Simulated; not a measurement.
# N2La, a composed functional: a self-consistent calculation at fixed positions

Program: an electronic-structure code (development build), plane waves with its own PAW datasets. The cell is a known structure type with other elements put in, at an estimated volume. It was generated, and needn't be a real material.

## Input

Lengths are in Å, energies in eV and positions fractional. Keys for the starting density, mixing and convergence are left out.

```yaml
crystal:
  lattice:
    - [0.0, 2.894256, 2.894256]
    - [2.894256, 0.0, 2.894256]
    - [2.894256, 2.894256, 0.0]
  atoms:
    - { symbol: "N", position: [0.25, 0.25, 0.25] }
    - { symbol: "N", position: [0.75, 0.75, 0.75] }
    - { symbol: La, position: [0.0, 0.0, 0.0] }
kpoints:
  mp_grid: { grid: [5, 5, 5], shift: [0.0, 0.0, 0.0] }
magnetization:
  spin_polarized: false
scf:
  occupations: { method: fermi_dirac, width: 0.0109 }
  lower_state_search: "off"
hamiltonian:
  pseudopotentials: { kind: paw }
  xc: { exchange: r2scan, correlation: pbe }
basis:
  ecutwfc: 500
```

## Result

- Free energy: -7032.2072 eV per cell, -2344.0691 eV per atom (its zero depends on the PAW datasets)
- Energy extrapolated to zero smearing: -7032.2055 eV per cell
- Valence electrons: 21
- k-points at the start of the run: 10
- Spin: not polarised

Electrons near each atom are the smooth valence density's integral over a sphere (radii in Å: N 1.02, La 1.40). The spheres may overlap, only waves up to 11 Å⁻¹ are summed, and the values aren't ionic charges.

| Atom | Electrons |
|---|---|
| N 1 | 4.55 |
| N 2 | 4.55 |
| La 3 | 8.32 |

Long-wave Fourier components of the smooth valence density, as its integral over the cell times exp(-iG·r), in electrons:

| h k l | d, Å | Re | Im |
|---|---|---|---|
| 0 0 1 | 3.342 | 4.78 | 0.00 |
| 0 1 0 | 3.342 | 4.78 | 0.00 |
| 1 0 0 | 3.342 | 4.78 | 0.00 |
| 1 1 1 | 3.342 | 4.78 | 0.00 |
| 0 1 1 | 2.894 | -2.77 | 0.00 |
| 1 0 1 | 2.894 | -2.77 | 0.00 |
| 1 1 0 | 2.894 | -2.77 | 0.00 |
| 0 1 -1 | 2.046 | 5.68 | 0.00 |
| 1 0 -1 | 2.046 | 5.68 | 0.00 |
| 1 1 2 | 2.046 | 5.68 | 0.00 |
| 1 2 1 | 2.046 | 5.68 | 0.00 |
| 1 -1 0 | 2.046 | 5.68 | 0.00 |
| 2 1 1 | 2.046 | 5.68 | 0.00 |
| 0 1 2 | 1.745 | 0.69 | 0.00 |

This state isn't known to be the ground state.
